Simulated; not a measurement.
# Ag4K3ClF16, PBE: a self-consistent calculation at fixed positions

Program: an electronic-structure code (development build), plane waves with its own PAW datasets. The cell is a crystal's, with a point defect. It was generated, and needn't be a real material.

## Input

Lengths are in Å, energies in eV and positions fractional. Keys for the starting density, mixing and convergence are left out.

```yaml
crystal:
  lattice:
    - [-2.967201, 2.980903, 5.66458]
    - [5.926449, -0.005852, -0.001111]
    - [2.955497, 8.909536, -5.653219]
  atoms:
    - { symbol: Ag, position: [0.253904, 0.012522, 0.24612] }
    - { symbol: Ag, position: [0.754602, 0.006323, 0.741766] }
    - { symbol: Ag, position: [0.000535, 0.489896, 0.00458] }
    - { symbol: Ag, position: [0.50586, 0.512307, 0.49459] }
    - { symbol: K, position: [0.391872, 0.297932, 0.883107] }
    - { symbol: K, position: [0.876521, 0.229482, 0.37679] }
    - { symbol: K, position: [0.122064, 0.741815, 0.622119] }
    - { symbol: Cl, position: [0.633846, 0.747739, 0.124566] }
    - { symbol: F, position: [0.991971, 0.265645, 0.770072] }
    - { symbol: F, position: [0.509893, 0.301589, 0.276007] }
    - { symbol: F, position: [0.260893, 0.467745, 0.021749] }
    - { symbol: F, position: [0.76346, 0.464121, 0.530085] }
    - { symbol: F, position: [0.350699, 0.950766, 0.106437] }
    - { symbol: F, position: [0.857025, 0.952051, 0.618081] }
    - { symbol: F, position: [0.106003, 0.791928, 0.853974] }
    - { symbol: F, position: [0.605405, 0.791985, 0.359487] }
    - { symbol: F, position: [0.236911, 0.538286, 0.48049] }
    - { symbol: F, position: [0.729862, 0.547228, 0.97599] }
    - { symbol: F, position: [0.49518, 0.72911, 0.733836] }
    - { symbol: F, position: [0.99116, 0.742528, 0.226424] }
    - { symbol: F, position: [0.38821, 0.220242, 0.625993] }
    - { symbol: F, position: [0.910305, 0.214106, 0.146637] }
    - { symbol: F, position: [0.147337, 0.036565, 0.392888] }
    - { symbol: F, position: [0.63971, 0.043178, 0.896413] }
kpoints:
  mp_grid: { grid: [3, 4, 2], shift: [0.5, 0.5, 0.5] }
magnetization:
  spin_polarized: false
scf:
  occupations: { method: fermi_dirac }
  lower_state_search: "off"
hamiltonian:
  pseudopotentials: { kind: paw }
  xc: pbe
basis:
  ecutwfc: 420
```

## Result

- Free energy: -48977.7831 eV per cell, -2040.7410 eV per atom (its zero depends on the PAW datasets)
- Energy extrapolated to zero smearing: -48977.6128 eV per cell
- Valence electrons: 222
- k-points at the start of the run: 12
- Spin: not polarised

Electrons near each atom are the smooth valence density's integral over a sphere (radii in Å: Ag 1.40, K 1.40, Cl 1.28, F 0.96). The spheres may overlap, only waves up to 11 Å⁻¹ are summed, and the values aren't ionic charges.

| Atom | Electrons |
|---|---|
| Ag 1 | 18.47 |
| Ag 2 | 18.98 |
| Ag 3 | 18.40 |
| Ag 4 | 18.65 |
| K 5 | 7.88 |
| K 6 | 7.86 |
| K 7 | 7.87 |
| Cl 8 | 5.72 |
| F 9 | 6.76 |
| F 10 | 6.62 |
| F 11 | 6.67 |
| F 12 | 6.68 |
| F 13 | 6.62 |
| F 14 | 6.74 |
| F 15 | 6.61 |
| F 16 | 6.67 |
| F 17 | 6.66 |
| F 18 | 6.60 |
| F 19 | 6.71 |
| F 20 | 6.64 |
| F 21 | 6.66 |
| F 22 | 6.65 |
| F 23 | 6.66 |
| F 24 | 6.57 |

Long-wave Fourier components of the smooth valence density, as its integral over the cell times exp(-iG·r), in electrons:

| h k l | d, Å | Re | Im |
|---|---|---|---|
| 0 0 1 | 10.519 | -2.00 | 0.30 |
| 1 0 0 | 6.378 | 1.44 | -0.10 |
| 1 0 -1 | 5.661 | 44.1 | -1.98 |
| 1 0 1 | 5.268 | -3.43 | -1.99 |
| 0 0 2 | 5.260 | 1.48 | -1.01 |
| 1 -1 -1 | 5.251 | -0.36 | 1.59 |
| 0 1 0 | 5.250 | 0.36 | -1.44 |
| 1 -1 0 | 5.170 | 3.80 | 2.36 |
| 0 1 1 | 5.161 | -4.13 | -3.02 |
| 0 1 -1 | 4.340 | 0.71 | -1.24 |
| 1 -1 -2 | 4.337 | 0.36 | -3.76 |
| 1 0 -2 | 4.230 | -1.73 | 3.57 |
| 1 -1 1 | 4.201 | -62.5 | -2.37 |
| 0 1 2 | 4.193 | -64.1 | -1.76 |

This state isn't known to be the ground state.
